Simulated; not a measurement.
# BiVO4BrEr, a composed functional: a self-consistent calculation at fixed positions

Program: an electronic-structure code (development build), plane waves with its own PAW datasets. The cell is a crystal's, with a point defect. It was generated, and needn't be a real material.

## Input

Lengths are in Å, energies in eV and positions fractional. Keys for the starting density, mixing and convergence are left out.

```yaml
crystal:
  lattice:
    - [3.740011, -0.027023, -0.000216]
    - [-0.027023, 3.801335, 0.015111]
    - [-0.000511, 0.035791, 8.909107]
  atoms:
    - { symbol: Bi, position: [0.503582, 0.490726, 0.729765] }
    - { symbol: V, position: [0.496494, 0.498958, 0.278465] }
    - { symbol: O, position: [0.524801, 0.011887, 0.853806] }
    - { symbol: O, position: [0.014204, 0.493008, 0.854722] }
    - { symbol: O, position: [0.508256, 0.996162, 0.15022] }
    - { symbol: O, position: [0.992207, 0.519862, 0.152545] }
    - { symbol: Br, position: [0.011344, 0.994011, 0.49962] }
    - { symbol: Er, position: [0.010247, 0.990918, 0.010188] }
kpoints:
  mp_grid: { grid: [5, 5, 2], shift: [0.0, 0.5, 0.0] }
magnetization:
  spin_polarized: false
scf:
  occupations: { method: fermi_dirac }
  lower_state_search: "off"
hamiltonian:
  pseudopotentials: { kind: paw }
  xc:
    exchange: { pbe: { weight: 1.0, kappa: 0.511, mu: 0.1987 } }
    correlation: lda
basis:
  ecutwfc: 420
```

## Result

- Free energy: -32597.7923 eV per cell, -4074.7240 eV per atom (its zero depends on the PAW datasets)
- Energy extrapolated to zero smearing: -32597.4585 eV per cell
- Valence electrons: 81
- k-points at the start of the run: 26
- Spin: not polarised

Electrons near each atom are the smooth valence density's integral over a sphere (radii in Å: Bi 1.40, V 1.40, O 0.95, Br 1.40, Er 1.40). The spheres may overlap, only waves up to 11 Å⁻¹ are summed, and the values aren't ionic charges.

| Atom | Electrons |
|---|---|
| Bi 1 | 12.88 |
| V 2 | 11.70 |
| O 3 | 5.76 |
| O 4 | 5.76 |
| O 5 | 5.64 |
| O 6 | 5.64 |
| Br 7 | 6.09 |
| Er 8 | 20.19 |

Long-wave Fourier components of the smooth valence density, as its integral over the cell times exp(-iG·r), in electrons:

| h k l | d, Å | Re | Im |
|---|---|---|---|
| 0 0 1 | 8.909 | 24.4 | 0.03 |
| 0 0 2 | 4.454 | -3.94 | -1.26 |
| 0 1 0 | 3.801 | 1.59 | 0.64 |
| 1 0 0 | 3.740 | 1.55 | -0.49 |
| 0 1 1 | 3.506 | 16.6 | -0.17 |
| 0 1 -1 | 3.486 | 13.4 | 1.94 |
| 1 0 -1 | 3.448 | 15.2 | 0.80 |
| 1 0 1 | 3.448 | 14.6 | -1.35 |
| 0 0 3 | 2.970 | 1.35 | -1.88 |
| 0 1 2 | 2.903 | 32.9 | -1.34 |
| 0 1 -2 | 2.880 | 30.4 | 3.87 |
| 1 0 -2 | 2.864 | 31.1 | 1.08 |
| 1 0 2 | 2.864 | 31.4 | -3.73 |
| 1 -1 0 | 2.685 | 13.5 | -1.82 |

This state isn't known to be the ground state.
